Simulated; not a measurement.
# La3Sn7, r2SCAN: a self-consistent calculation at fixed positions

Program: an electronic-structure code (development build), plane waves with its own PAW datasets. The cell is a crystal's, with a point defect. It was generated, and needn't be a real material.

## Input

Lengths are in Å, energies in eV and positions fractional. Keys for the starting density, mixing and convergence are left out.

```yaml
crystal:
  lattice:
    - [4.593483, 0.008106, -0.020256]
    - [2.273626, -13.142379, -0.017158]
    - [0.020648, -0.002513, -4.698997]
  atoms:
    - { symbol: La, position: [0.024015, 0.010085, 0.019121] }
    - { symbol: La, position: [0.183484, 0.629957, 0.994367] }
    - { symbol: Sn, position: [0.78448, 0.371348, 0.995478] }
    - { symbol: Sn, position: [0.514236, 0.002146, 0.513546] }
    - { symbol: Sn, position: [0.383752, 0.189372, 0.01675] }
    - { symbol: La, position: [0.575205, 0.804609, 0.020691] }
    - { symbol: Sn, position: [0.100413, 0.810286, 0.501849] }
    - { symbol: Sn, position: [0.879622, 0.200338, 0.520167] }
    - { symbol: Sn, position: [0.294414, 0.416668, 0.532772] }
    - { symbol: Sn, position: [0.711506, 0.567934, 0.468707] }
kpoints:
  mp_grid: { grid: [4, 2, 4], shift: [0.0, 0.0, 0.5] }
magnetization:
  spin_polarized: false
scf:
  occupations: { method: fermi_dirac, width: 0.019 }
  lower_state_search: "off"
hamiltonian:
  pseudopotentials: { kind: paw }
  xc: r2scan
basis:
  ecutwfc: 500
```

## Result

- Free energy: -61067.6546 eV per cell, -6106.7655 eV per atom (its zero depends on the PAW datasets)
- Energy extrapolated to zero smearing: -61067.6504 eV per cell
- Valence electrons: 131
- k-points at the start of the run: 16
- Spin: not polarised

Electrons near each atom are the smooth valence density's integral over a sphere (radii in Å: La 1.40, Sn 1.40). The spheres may overlap, only waves up to 11 Å⁻¹ are summed, and the values aren't ionic charges.

| Atom | Electrons |
|---|---|
| La 1 | 8.29 |
| La 2 | 8.26 |
| Sn 3 | 12.09 |
| Sn 4 | 12.28 |
| Sn 5 | 12.19 |
| La 6 | 8.32 |
| Sn 7 | 12.38 |
| Sn 8 | 12.16 |
| Sn 9 | 12.17 |
| Sn 10 | 12.26 |

Long-wave Fourier components of the smooth valence density, as the integral over the cell of the density times exp(-iG·r), in electrons:

| h k l | d, Å | Re | Im |
|---|---|---|---|
| 0 1 0 | 13.146 | 1.08 | -7.36 |
| 0 2 0 | 6.573 | -0.49 | 1.86 |
| 0 0 1 | 4.699 | -11.7 | 0.17 |
| 1 0 0 | 4.527 | -2.05 | 1.29 |
| 1 1 0 | 4.522 | 3.88 | -2.52 |
| 0 1 1 | 4.426 | 4.47 | -6.38 |
| 0 1 -1 | 4.423 | -1.31 | -5.40 |
| 0 3 0 | 4.382 | -6.34 | -2.05 |
| 1 -1 0 | 4.074 | -7.49 | -8.25 |
| 1 2 0 | 4.062 | -7.54 | 4.85 |
| 0 2 1 | 3.825 | -15.3 | -1.52 |
| 0 2 -1 | 3.821 | -9.49 | -1.73 |
| 1 -2 0 | 3.466 | -12.4 | 0.80 |
| 1 3 0 | 3.453 | -14.0 | 4.33 |

This state isn't known to be the ground state.
